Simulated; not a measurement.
# FeGeAg2S4, r2SCAN +U: a self-consistent calculation at fixed positions

Program: an electronic-structure code (development build), plane waves with its own PAW datasets. The cell is a known structure type with other elements put in, then strained and with its atoms displaced. It was generated, and needn't be a real material.

## Input

Lengths are in Å, energies in eV and positions fractional. Keys for the starting density, mixing and convergence are left out.

```yaml
crystal:
  lattice:
    - [0.016095, 5.549991, 0.001189]
    - [5.570711, 0.016095, 0.008462]
    - [2.785324, 2.781908, -5.295048]
  atoms:
    - { symbol: Fe, position: [0.001045, 0.996185, 0.989791], spin: 4.0 }
    - { symbol: Ge, position: [0.526274, 0.509354, 0.991488] }
    - { symbol: Ag, position: [0.243597, 0.74399, 0.502648] }
    - { symbol: Ag, position: [0.758679, 0.252261, 0.48389] }
    - { symbol: S, position: [0.388361, 0.398087, 0.734778] }
    - { symbol: S, position: [0.625036, 0.095771, 0.278213] }
    - { symbol: S, position: [0.886402, 0.901752, 0.713788] }
    - { symbol: S, position: [0.131477, 0.607036, 0.274583] }
kpoints:
  mp_grid: { grid: [4, 4, 4], shift: [0.5, 0.0, 0.5] }
magnetization:
  spin_polarized: true
scf:
  occupations: { method: fermi_dirac, width: 0.0744 }
hamiltonian:
  pseudopotentials: { kind: paw }
  xc: r2scan
  hubbard:
    projectors: all-electron-ortho-atomic
    sites: [{ species: Fe, l: d, u_eff: 2.61 }]
    double_counting: amf
total_charge: -2
basis:
  ecutwfc: 500
```

## Result

- Free energy: -27602.4794 eV per cell, -3450.3099 eV per atom (its zero depends on the PAW datasets)
- Energy extrapolated to zero smearing: -27602.4572 eV per cell
- Valence electrons: 94
- k-points at the start of the run: 32
- Spin: collinear
- Total spin moment of the cell: about 2.8 μB

Electrons near each atom are the smooth valence density's integral over a sphere (radii in Å: Fe 1.40, Ge 1.40, Ag 1.40, S 1.32). The spheres may overlap, only waves up to 11 Å⁻¹ are summed, and the values aren't ionic charges. The spin moments are the program's own, from other spheres that don't overlap.

| Atom | Electrons | Spin moment, μB |
|---|---|---|
| Fe 1 | 15.43 | 2.57 |
| Ge 2 | 12.97 | -0.01 |
| Ag 3 | 18.71 | 0.01 |
| Ag 4 | 18.69 | 0.01 |
| S 5 | 5.63 | -0.01 |
| S 6 | 5.71 | -0.01 |
| S 7 | 5.76 | -0.01 |
| S 8 | 5.70 | -0.01 |

Eigenvalues of the Hubbard occupation matrices (spin up; spin down):

- Fe 1 3d: 0.92 0.97 0.97 0.98 0.98; 0.06 0.06 0.07 0.91 0.97

Long-wave Fourier components of the smooth valence density, as its integral over the cell times exp(-iG·r), in electrons:

| h k l | d, Å | Re | Im |
|---|---|---|---|
| 0 0 1 | 5.300 | -9.63 | 0.12 |
| 0 1 0 | 4.937 | 1.54 | 1.17 |
| 0 1 1 | 4.925 | 0.80 | 0.71 |
| 1 0 0 | 4.918 | 3.61 | 1.76 |
| 1 0 1 | 4.916 | 2.08 | 1.71 |
| 1 1 1 | 3.943 | -5.83 | -1.92 |
| 1 -1 0 | 3.920 | -5.65 | 0.86 |
| 1 1 0 | 3.167 | 48.2 | 9.64 |
| 1 1 2 | 3.160 | 46.9 | -8.58 |
| 1 -1 1 | 3.155 | 48.3 | 11.6 |
| 1 -1 -1 | 3.149 | 46.9 | -15.8 |
| 0 1 -1 | 2.988 | 3.52 | 0.46 |
| 1 0 -1 | 2.981 | -0.70 | 1.14 |
| 1 0 2 | 2.980 | 0.65 | 1.45 |

This state isn't known to be the ground state.
